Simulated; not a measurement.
# Sm2Sn6, PBE: a self-consistent calculation at fixed positions

Program: an electronic-structure code (development build), plane waves with its own PAW datasets. The cell is strained, with displaced atoms. It was generated, and needn't be a real material.

## Input

Lengths are in Å, energies in eV and positions fractional. Keys for the starting density, mixing and convergence are left out.

```yaml
crystal:
  lattice:
    - [4.56973, -0.002245, -4.579358]
    - [-0.006551, 4.578985, -0.004307]
    - [4.573797, -0.010858, 4.583424]
  atoms:
    - { symbol: Sm, position: [0.020393, 0.940571, 0.989082] }
    - { symbol: Sm, position: [0.501537, 0.000262, 0.539999] }
    - { symbol: Sn, position: [0.286013, 0.571366, 0.69481] }
    - { symbol: Sn, position: [0.742542, 0.581698, 0.249393] }
    - { symbol: Sn, position: [0.011321, 0.95708, 0.520626] }
    - { symbol: Sn, position: [0.508378, 0.990159, 0.978278] }
    - { symbol: Sn, position: [0.271229, 0.508291, 0.264556] }
    - { symbol: Sn, position: [0.755578, 0.487686, 0.758187] }
kpoints:
  mp_grid: { grid: [3, 4, 3], shift: [0.0, 0.0, 0.0] }
magnetization:
  spin_polarized: false
scf:
  occupations: { method: fermi_dirac }
  lower_state_search: "off"
hamiltonian:
  pseudopotentials: { kind: paw }
  xc: pbe
basis:
  ecutwfc: 420
```

## Result

- Free energy: -52627.1367 eV per cell, -6578.3921 eV per atom (its zero depends on the PAW datasets)
- Energy extrapolated to zero smearing: -52626.4365 eV per cell
- Valence electrons: 116
- k-points at the start of the run: 19
- Spin: not polarised

Electrons near each atom are the smooth valence density's integral over a sphere (radii in Å: Sm 1.40, Sn 1.40). The spheres may overlap, only waves up to 11 Å⁻¹ are summed, and the values aren't ionic charges.

| Atom | Electrons |
|---|---|
| Sm 1 | 13.85 |
| Sm 2 | 14.03 |
| Sn 3 | 12.56 |
| Sn 4 | 12.32 |
| Sn 5 | 12.37 |
| Sn 6 | 12.36 |
| Sn 7 | 12.32 |
| Sn 8 | 12.33 |

Long-wave Fourier components of the smooth valence density, as its integral over the cell times exp(-iG·r), in electrons:

| h k l | d, Å | Re | Im |
|---|---|---|---|
| 0 0 1 | 6.475 | -4.21 | 6.93 |
| 1 0 0 | 6.469 | -4.64 | -1.47 |
| 1 0 -1 | 4.581 | 3.63 | 7.05 |
| 0 1 0 | 4.579 | 3.53 | 17.6 |
| 1 0 1 | 4.572 | 2.33 | 2.60 |
| 0 1 -1 | 3.744 | 1.78 | -5.62 |
| 1 -1 0 | 3.739 | 0.84 | -5.83 |
| 1 1 0 | 3.736 | 3.29 | 3.25 |
| 0 1 1 | 3.733 | 4.50 | 6.47 |
| 1 1 -1 | 3.242 | -3.80 | -9.04 |
| 1 -1 1 | 3.240 | 3.35 | -14.9 |
| 0 0 2 | 3.237 | 1.41 | -6.29 |
| 1 -1 -1 | 3.236 | -1.49 | 5.10 |
| 2 0 0 | 3.235 | 1.94 | 1.28 |

This state isn't known to be the ground state.
